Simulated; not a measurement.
# Cs6Al3, r2SCAN: a self-consistent calculation at fixed positions

Program: an electronic-structure code (development build), plane waves with its own PAW datasets. The cell is a known structure type with other elements put in, at an estimated volume. It was generated, and needn't be a real material.

## Input

Lengths are in Å, energies in eV and positions fractional. Keys for the starting density, mixing and convergence are left out.

```yaml
crystal:
  lattice:
    - [0.0, 4.050361, 0.0]
    - [3.456109, -2.025181, 7.455272]
    - [7.254995, 0.0, -7.455272]
  atoms:
    - { symbol: Cs, position: [0.9944, 0.9888, 0.6913] }
    - { symbol: Cs, position: [0.0056, 0.0112, 0.3087] }
    - { symbol: Al, position: [0.6396, 0.2792, 0.2903] }
    - { symbol: Al, position: [0.3604, 0.7208, 0.7097] }
    - { symbol: Cs, position: [0.2972, 0.5944, 0.3765] }
    - { symbol: Cs, position: [0.7028, 0.4056, 0.6235] }
    - { symbol: Al, position: [0.0, 0.0, 0.0] }
    - { symbol: Cs, position: [0.6483, 0.2966, 0.0115] }
    - { symbol: Cs, position: [0.3517, 0.7034, 0.9885] }
kpoints:
  mp_grid: { grid: [5, 3, 2], shift: [0.0, 0.0, 0.5] }
magnetization:
  spin_polarized: false
scf:
  occupations: { method: fermi_dirac, width: 0.0566 }
  lower_state_search: "off"
hamiltonian:
  pseudopotentials: { kind: paw }
  xc: r2scan
basis:
  ecutwfc: 500
```

## Result

- Free energy: -35726.4405 eV per cell, -3969.6045 eV per atom (its zero depends on the PAW datasets)
- Energy extrapolated to zero smearing: -35726.4003 eV per cell
- Valence electrons: 63
- k-points at the start of the run: 15
- Spin: not polarised

Electrons near each atom are the smooth valence density's integral over a sphere (radii in Å: Cs 1.40, Al 1.40). The spheres may overlap, only waves up to 11 Å⁻¹ are summed, and the values aren't ionic charges.

| Atom | Electrons |
|---|---|
| Cs 1 | 6.76 |
| Cs 2 | 6.76 |
| Al 3 | 2.01 |
| Al 4 | 2.01 |
| Cs 5 | 6.74 |
| Cs 6 | 6.74 |
| Al 7 | 1.92 |
| Cs 8 | 6.77 |
| Cs 9 | 6.77 |

Long-wave Fourier components of the smooth valence density, as its integral over the cell times exp(-iG·r), in electrons:

| h k l | d, Å | Re | Im |
|---|---|---|---|
| 0 0 1 | 9.718 | 0.14 | 0.00 |
| 0 1 0 | 7.676 | -0.15 | 0.00 |
| 0 1 -1 | 7.455 | 2.93 | 0.00 |
| 0 1 1 | 5.190 | 0.79 | 0.00 |
| 0 1 -2 | 4.988 | -3.83 | 0.00 |
| 0 0 2 | 4.859 | 1.66 | 0.00 |
| 0 2 -1 | 4.105 | -5.77 | 0.00 |
| 1 0 0 | 3.916 | 0.56 | 0.00 |
| 1 -1 0 | 3.916 | 0.56 | 0.00 |
| 0 2 0 | 3.838 | 3.70 | 0.00 |
| 1 -1 1 | 3.753 | -1.05 | 0.00 |
| 1 0 -1 | 3.753 | -1.06 | 0.00 |
| 0 2 -2 | 3.728 | -19.2 | 0.00 |
| 0 1 2 | 3.570 | -11.4 | 0.00 |

This state isn't known to be the ground state.
